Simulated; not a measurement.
# S4Cs2Fe2, a composed functional: a self-consistent calculation at fixed positions

Program: an electronic-structure code (development build), plane waves with its own PAW datasets. The cell is a slab in vacuum. It was generated, and needn't be a real material.

## Input

Lengths are in Å, energies in eV and positions fractional. Keys for the starting density, mixing and convergence are left out.

```yaml
crystal:
  lattice:
    - [7.328421, 0.0, 0.0]
    - [-1.888086, 4.958583, 0.0]
    - [0.0, 0.0, 20.80514694]
  atoms:
    - { symbol: S, position: [0.885996, 0.205407, 0.57634178] }
    - { symbol: S, position: [0.640332, 0.050255, 0.42495991] }
    - { symbol: Cs, position: [0.231917, 0.370244, 0.40855275] }
    - { symbol: Cs, position: [0.289924, 0.908653, 0.59144725] }
    - { symbol: Fe, position: [0.79263, 0.397622, 0.50077429] }
    - { symbol: Fe, position: [0.776633, 0.906042, 0.49790657] }
    - { symbol: S, position: [0.99734, 0.732953, 0.45782395] }
    - { symbol: S, position: [0.561207, 0.536032, 0.54203123] }
kpoints:
  mp_grid: { grid: [3, 4, 1], shift: [0.5, 0.5, 0.0] }
magnetization:
  spin_polarized: false
scf:
  occupations: { method: fermi_dirac }
  lower_state_search: "off"
hamiltonian:
  pseudopotentials: { kind: paw }
  xc: { exchange: r2scan, correlation: pbe }
efield:
  axis: 3
  dipole_correction: true
basis:
  ecutwfc: 500
```

## Result

- Free energy: -23969.8621 eV per cell, -2996.2328 eV per atom (its zero depends on the PAW datasets)
- Energy extrapolated to zero smearing: -23969.7023 eV per cell
- Valence electrons: 74
- k-points at the start of the run: 6
- Spin: not polarised

Electrons near each atom are the smooth valence density's integral over a sphere (radii in Å: S 1.32, Cs 1.40, Fe 1.40). The spheres may overlap, only waves up to 11 Å⁻¹ are summed, and the values aren't ionic charges.

| Atom | Electrons |
|---|---|
| S 1 | 5.44 |
| S 2 | 5.38 |
| Cs 3 | 6.70 |
| Cs 4 | 6.70 |
| Fe 5 | 16.21 |
| Fe 6 | 16.14 |
| S 7 | 5.52 |
| S 8 | 5.40 |

Long-wave Fourier components of the smooth valence density, as its integral over the cell times exp(-iG·r), in electrons:

| h k l | d, Å | Re | Im |
|---|---|---|---|
| 0 0 1 | 20.805 | -68.5 | -0.10 |
| 0 0 2 | 10.403 | 54.1 | 0.22 |
| 0 0 3 | 6.935 | -36.4 | -0.37 |
| 1 0 0 | 6.849 | 6.43 | 24.9 |
| 1 0 1 | 6.505 | -6.63 | -26.6 |
| 1 0 -1 | 6.505 | -6.22 | -25.3 |
| 1 0 2 | 5.720 | 6.76 | 29.8 |
| 1 0 -2 | 5.720 | 6.04 | 27.1 |
| 0 0 4 | 5.201 | 21.5 | 0.53 |
| 0 1 0 | 4.959 | 1.93 | -1.89 |
| 1 -1 0 | 4.937 | -3.59 | 3.37 |
| 1 0 3 | 4.873 | -6.71 | -32.6 |
| 1 0 -3 | 4.873 | -5.83 | -28.5 |
| 0 1 1 | 4.824 | -2.79 | 3.26 |

This state isn't known to be the ground state.
